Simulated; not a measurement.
# Sr4Si4N8, a composed functional: a self-consistent calculation at fixed positions

Program: an electronic-structure code (development build), plane waves with its own PAW datasets. The cell is a known structure type with other elements put in, at an estimated volume. It was generated, and needn't be a real material.

## Input

Lengths are in Å, energies in eV and positions fractional. Keys for the starting density, mixing and convergence are left out.

```yaml
crystal:
  lattice:
    - [5.478068, 0.0, 0.0]
    - [2.739034, -5.552011, 0.0]
    - [0.0, 0.0, -7.413856]
  atoms:
    - { symbol: Sr, position: [0.33556, 0.32888, 0.93477] }
    - { symbol: Sr, position: [0.16444, 0.67112, 0.43477] }
    - { symbol: Sr, position: [0.66444, 0.67112, 0.06523] }
    - { symbol: Sr, position: [0.83556, 0.32888, 0.56523] }
    - { symbol: Si, position: [0.04941, 0.90118, 0.85955] }
    - { symbol: Si, position: [0.45059, 0.09882, 0.35955] }
    - { symbol: Si, position: [0.95059, 0.09882, 0.14045] }
    - { symbol: Si, position: [0.54941, 0.90118, 0.64045] }
    - { symbol: "N", position: [0.3981, 0.2038, 0.5808] }
    - { symbol: "N", position: [0.1019, 0.7962, 0.0808] }
    - { symbol: "N", position: [0.6019, 0.7962, 0.4192] }
    - { symbol: "N", position: [0.8981, 0.2038, 0.9192] }
    - { symbol: "N", position: [0.34777, 0.80446, 0.75] }
    - { symbol: "N", position: [0.15223, 0.19554, 0.25] }
    - { symbol: "N", position: [0.65223, 0.19554, 0.25] }
    - { symbol: "N", position: [0.84777, 0.80446, 0.75] }
kpoints:
  mp_grid: { grid: [4, 3, 3], shift: [0.5, 0.0, 0.5] }
magnetization:
  spin_polarized: false
scf:
  occupations: { method: fermi_dirac }
  lower_state_search: "off"
hamiltonian:
  pseudopotentials: { kind: paw }
  xc: { exchange: { rpbe: 0.24, pbe: 0.76 }, correlation: pbe }
basis:
  ecutwfc: 420
```

## Result

- Free energy: -19822.2857 eV per cell, -1238.8929 eV per atom (its zero depends on the PAW datasets)
- Energy extrapolated to zero smearing: -19822.2857 eV per cell
- Valence electrons: 96
- k-points at the start of the run: 12
- Spin: not polarised

Electrons near each atom are the smooth valence density's integral over a sphere (radii in Å: Sr 1.40, Si 1.40, N 1.02). The spheres may overlap, only waves up to 11 Å⁻¹ are summed, and the values aren't ionic charges.

| Atom | Electrons |
|---|---|
| Sr 1 | 8.05 |
| Sr 2 | 8.05 |
| Sr 3 | 8.05 |
| Sr 4 | 8.05 |
| Si 5 | 6.23 |
| Si 6 | 6.23 |
| Si 7 | 6.23 |
| Si 8 | 6.23 |
| N 9 | 5.16 |
| N 10 | 5.16 |
| N 11 | 5.16 |
| N 12 | 5.16 |
| N 13 | 5.20 |
| N 14 | 5.20 |
| N 15 | 5.20 |
| N 16 | 5.20 |

Long-wave Fourier components of the smooth valence density, as the integral over the cell of the density times exp(-iG·r), in electrons:

| h k l | d, Å | Re | Im |
|---|---|---|---|
| 0 1 0 | 5.552 | 5.71 | 0.00 |
| 0 1 1 | 4.444 | -2.80 | 0.00 |
| 0 1 -1 | 4.444 | 2.80 | 0.00 |
| 1 0 1 | 4.095 | 4.90 | 0.00 |
| 1 0 -1 | 4.095 | 4.90 | 0.00 |
| 1 1 1 | 4.095 | 4.90 | 0.00 |
| 1 1 -1 | 4.095 | 4.90 | 0.00 |
| 0 0 2 | 3.707 | 6.64 | 0.00 |
| 0 1 2 | 3.083 | -9.57 | 0.00 |
| 0 1 -2 | 3.083 | -9.57 | 0.00 |
| 1 0 2 | 2.959 | 5.19 | 0.00 |
| 1 0 -2 | 2.959 | -5.19 | 0.00 |
| 1 1 2 | 2.959 | -5.19 | 0.00 |
| 1 1 -2 | 2.959 | 5.19 | 0.00 |

This state isn't known to be the ground state.
